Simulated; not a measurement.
# Rb2Br6W, PBE: a self-consistent calculation at fixed positions

Program: an electronic-structure code (development build), plane waves with its own PAW datasets. The cell is disordered. It was generated, and needn't be a real material.

## Input

Lengths are in Å, energies in eV and positions fractional. Keys for the starting density, mixing and convergence are left out.

```yaml
crystal:
  lattice:
    - [6.801762, 0.152292, -0.188513]
    - [0.249855, 6.363492, -3.271944]
    - [0.404556, 0.310629, 6.529929]
  atoms:
    - { symbol: Rb, position: [0.036885, 0.154202, 0.853386] }
    - { symbol: Rb, position: [0.590865, 0.50687, 0.744229] }
    - { symbol: Br, position: [0.598178, 0.948686, 0.578434] }
    - { symbol: Br, position: [0.663266, 0.002941, 0.102241] }
    - { symbol: Br, position: [0.813541, 0.577794, 0.304517] }
    - { symbol: Br, position: [0.07801, 0.509588, 0.58798] }
    - { symbol: Br, position: [0.432281, 0.359175, 0.155404] }
    - { symbol: Br, position: [0.313106, 0.136847, 0.394978] }
    - { symbol: W, position: [0.117366, 0.756417, 0.09077] }
kpoints:
  mp_grid: { grid: [3, 3, 3], shift: [0.5, 0.5, 0.0] }
magnetization:
  spin_polarized: false
scf:
  occupations: { method: fermi_dirac }
  lower_state_search: "off"
hamiltonian:
  pseudopotentials: { kind: paw }
  xc: pbe
basis:
  ecutwfc: 420
```

## Result

- Free energy: -33615.6591 eV per cell, -3735.0732 eV per atom (its zero depends on the PAW datasets)
- Energy extrapolated to zero smearing: -33615.4575 eV per cell
- Valence electrons: 74
- k-points at the start of the run: 14
- Spin: not polarised

Electrons near each atom are the smooth valence density's integral over a sphere (radii in Å: Rb 1.40, Br 1.40, W 1.40). The spheres may overlap, only waves up to 11 Å⁻¹ are summed, and the values aren't ionic charges.

| Atom | Electrons |
|---|---|
| Rb 1 | 7.46 |
| Rb 2 | 7.46 |
| Br 3 | 6.02 |
| Br 4 | 5.99 |
| Br 5 | 5.99 |
| Br 6 | 5.99 |
| Br 7 | 6.02 |
| Br 8 | 6.00 |
| W 9 | 11.72 |

Long-wave Fourier components of the smooth valence density, as its integral over the cell times exp(-iG·r), in electrons:

| h k l | d, Å | Re | Im |
|---|---|---|---|
| 1 0 0 | 6.774 | 1.73 | -2.40 |
| 0 1 0 | 6.500 | -2.12 | 2.09 |
| 0 0 1 | 5.956 | 5.40 | -4.64 |
| 0 1 -1 | 5.733 | -1.38 | 6.52 |
| 1 1 0 | 4.916 | -4.14 | 6.65 |
| 1 0 1 | 4.635 | 2.73 | -2.72 |
| 1 -1 0 | 4.493 | 0.45 | -7.65 |
| 1 1 -1 | 4.404 | 5.50 | 2.39 |
| 1 -1 1 | 4.349 | -11.3 | 2.86 |
| 1 0 -1 | 4.327 | 9.84 | -3.25 |
| 0 1 1 | 3.694 | 7.71 | 1.54 |
| 0 2 -1 | 3.535 | -13.4 | -6.15 |
| 2 0 0 | 3.387 | 5.95 | -16.3 |
| 1 1 1 | 3.379 | 23.4 | 9.61 |

This state isn't known to be the ground state.
